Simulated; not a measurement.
# La4Sn2Zn10, a composed functional: a self-consistent calculation at fixed positions

Program: an electronic-structure code (development build), plane waves with its own PAW datasets. The cell is a known structure type with other elements put in, then strained and with its atoms displaced. It was generated, and needn't be a real material.

## Input

Lengths are in Å, energies in eV and positions fractional. Keys for the starting density, mixing and convergence are left out.

```yaml
crystal:
  lattice:
    - [4.487878, 0.053609, 0.089978]
    - [2.144938, -8.077519, 0.249158]
    - [-0.181846, 0.223434, -9.204]
  atoms:
    - { symbol: La, position: [0.788911, 0.409158, 0.745005] }
    - { symbol: La, position: [0.174744, 0.594027, 0.245021] }
    - { symbol: La, position: [0.000489, 0.993089, 0.998406] }
    - { symbol: La, position: [0.999638, 0.988179, 0.498739] }
    - { symbol: Sn, position: [0.441807, 0.11798, 0.749479] }
    - { symbol: Sn, position: [0.563831, 0.895743, 0.26054] }
    - { symbol: Zn, position: [0.195665, 0.640259, 0.880435] }
    - { symbol: Zn, position: [0.803131, 0.376234, 0.389462] }
    - { symbol: Zn, position: [0.81686, 0.378256, 0.107576] }
    - { symbol: Zn, position: [0.182748, 0.626195, 0.60616] }
    - { symbol: Zn, position: [0.329945, 0.315878, 0.986479] }
    - { symbol: Zn, position: [0.65361, 0.687477, 0.490556] }
    - { symbol: Zn, position: [0.652759, 0.680698, 0.010002] }
    - { symbol: Zn, position: [0.355189, 0.309407, 0.507391] }
    - { symbol: Zn, position: [0.616919, 0.788842, 0.754458] }
    - { symbol: Zn, position: [0.408409, 0.198163, 0.252913] }
kpoints:
  mp_grid: { grid: [4, 3, 2], shift: [0.5, 0.0, 0.5] }
magnetization:
  spin_polarized: false
scf:
  occupations: { method: fermi_dirac }
  lower_state_search: "off"
hamiltonian:
  pseudopotentials: { kind: paw }
  xc: { exchange: { b88: 0.7, slater: 0.3 }, correlation: vwn5 }
basis:
  ecutwfc: 420
```

## Result

- Free energy: -70392.6918 eV per cell, -4399.5432 eV per atom (its zero depends on the PAW datasets)
- Energy extrapolated to zero smearing: -70392.5324 eV per cell
- Valence electrons: 192
- k-points at the start of the run: 12
- Spin: not polarised

Electrons near each atom are the smooth valence density's integral over a sphere (radii in Å: La 1.40, Sn 1.40, Zn 1.40). The spheres may overlap, only waves up to 11 Å⁻¹ are summed, and the values aren't ionic charges.

| Atom | Electrons |
|---|---|
| La 1 | 8.33 |
| La 2 | 8.31 |
| La 3 | 8.20 |
| La 4 | 8.24 |
| Sn 5 | 12.50 |
| Sn 6 | 12.54 |
| Zn 7 | 11.44 |
| Zn 8 | 11.40 |
| Zn 9 | 11.44 |
| Zn 10 | 11.43 |
| Zn 11 | 11.41 |
| Zn 12 | 11.47 |
| Zn 13 | 11.44 |
| Zn 14 | 11.45 |
| Zn 15 | 11.34 |
| Zn 16 | 11.38 |

Long-wave Fourier components of the smooth valence density, as its integral over the cell times exp(-iG·r), in electrons:

| h k l | d, Å | Re | Im |
|---|---|---|---|
| 0 0 1 | 9.190 | -1.34 | 0.56 |
| 0 1 0 | 8.095 | -20.2 | 1.50 |
| 0 1 -1 | 6.231 | 13.0 | 1.27 |
| 0 1 1 | 5.929 | -14.5 | -1.06 |
| 0 0 2 | 4.595 | 5.35 | 2.74 |
| 1 0 0 | 4.350 | -25.4 | 1.93 |
| 1 1 0 | 4.293 | -25.5 | 1.83 |
| 0 1 -2 | 4.085 | -17.8 | -1.92 |
| 0 2 0 | 4.048 | -24.3 | -0.69 |
| 1 0 -1 | 3.972 | -8.12 | -0.76 |
| 1 1 -1 | 3.970 | 8.16 | -4.17 |
| 0 1 2 | 3.913 | -20.0 | 2.77 |
| 1 0 1 | 3.893 | 11.7 | -1.36 |
| 1 1 1 | 3.814 | -7.83 | -0.42 |

This state isn't known to be the ground state.
